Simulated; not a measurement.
# K2S6CoNa, PBE +U: a self-consistent calculation at fixed positions

Program: an electronic-structure code (development build), plane waves with its own PAW datasets. The cell is a known structure type with other elements put in, at an estimated volume. It was generated, and needn't be a real material.

## Input

Lengths are in Å, energies in eV and positions fractional. Keys for the starting density, mixing and convergence are left out.

```yaml
crystal:
  lattice:
    - [0.0, 4.64719717, 4.64719717]
    - [4.64719717, 0.0, 4.64719717]
    - [4.64719717, 4.64719717, 0.0]
  symmetry: { detect: false, time_reversal: true }
  atoms:
    - { symbol: K, position: [0.25, 0.25, 0.25] }
    - { symbol: K, position: [0.75, 0.75, 0.75] }
    - { symbol: S, position: [0.762, 0.238, 0.238] }
    - { symbol: S, position: [0.238, 0.762, 0.238] }
    - { symbol: S, position: [0.238, 0.762, 0.762] }
    - { symbol: S, position: [0.762, 0.238, 0.762] }
    - { symbol: S, position: [0.238, 0.238, 0.762] }
    - { symbol: S, position: [0.762, 0.762, 0.238] }
    - { symbol: Co, position: [0.0, 0.0, 0.0], spin: 3.0 }
    - { symbol: Na, position: [0.5, 0.5, 0.5] }
kpoints:
  mp_grid: { grid: [4, 4, 4], shift: [0.0, 0.0, 0.0] }
magnetization:
  spin_polarized: true
scf:
  occupations: { method: fermi_dirac }
  lower_state_search: "off"
hamiltonian:
  pseudopotentials: { kind: paw }
  xc: pbe
  hubbard:
    projectors: all-electron-ortho-atomic
    sites:
      - { l: p, u_eff: 0.0, site: 2 }
      - { l: p, u_eff: 0.0, site: 3 }
      - { l: p, u_eff: 0.0, site: 4 }
      - { l: p, u_eff: 0.0, site: 5 }
      - { l: p, u_eff: 0.0, site: 6 }
      - { l: p, u_eff: 0.0, site: 7 }
      - { l: d, u_eff: 2.63, site: 8 }
    v: [{ species: [Co, S], l: [d, p], v: 1.09, r_cut: 2.654 }]
basis:
  ecutwfc: 420
```

## Result

- Free energy: -15100.9013 eV per cell, -1510.0901 eV per atom (its zero depends on the PAW datasets)
- Energy extrapolated to zero smearing: -15100.7399 eV per cell
- Valence electrons: 80
- k-points at the start of the run: 36
- Spin: collinear
- Total spin moment of the cell: about 2.0 μB

Electrons near each atom are the smooth valence density's integral over a sphere (radii in Å: K 1.40, S 1.32, Co 1.39, Na 1.40). The spheres may overlap, only waves up to 11 Å⁻¹ are summed, and the values aren't ionic charges. The spin moments are the program's own, from other spheres that don't overlap.

| Atom | Electrons | Spin moment, μB |
|---|---|---|
| K 1 | 7.86 | 0.01 |
| K 2 | 7.86 | 0.01 |
| S 3 | 5.17 | 0.12 |
| S 4 | 5.17 | 0.12 |
| S 5 | 5.17 | 0.12 |
| S 6 | 5.17 | 0.12 |
| S 7 | 5.17 | 0.12 |
| S 8 | 5.17 | 0.12 |
| Co 9 | 17.48 | 0.79 |
| Na 10 | 8.89 | 0.00 |

Long-wave Fourier components of the smooth valence density, as its integral over the cell times exp(-iG·r), in electrons:

| h k l | d, Å | Re | Im |
|---|---|---|---|
| 0 0 1 | 5.366 | 9.34 | 0.00 |
| 0 1 0 | 5.366 | 9.35 | 0.00 |
| 1 0 0 | 5.366 | 9.34 | 0.00 |
| 1 1 1 | 5.366 | 9.34 | 0.00 |
| 0 1 1 | 4.647 | 17.4 | 0.00 |
| 1 0 1 | 4.647 | 17.4 | 0.00 |
| 1 1 0 | 4.647 | 17.4 | 0.00 |
| 0 1 -1 | 3.286 | 25.0 | 0.00 |
| 1 0 -1 | 3.286 | 24.9 | 0.00 |
| 1 1 2 | 3.286 | 24.9 | 0.00 |
| 1 2 1 | 3.286 | 25.0 | 0.00 |
| 1 -1 0 | 3.286 | 25.0 | 0.00 |
| 2 1 1 | 3.286 | 24.9 | 0.00 |
| 0 1 2 | 2.802 | 5.32 | 0.00 |

This state isn't known to be the ground state.
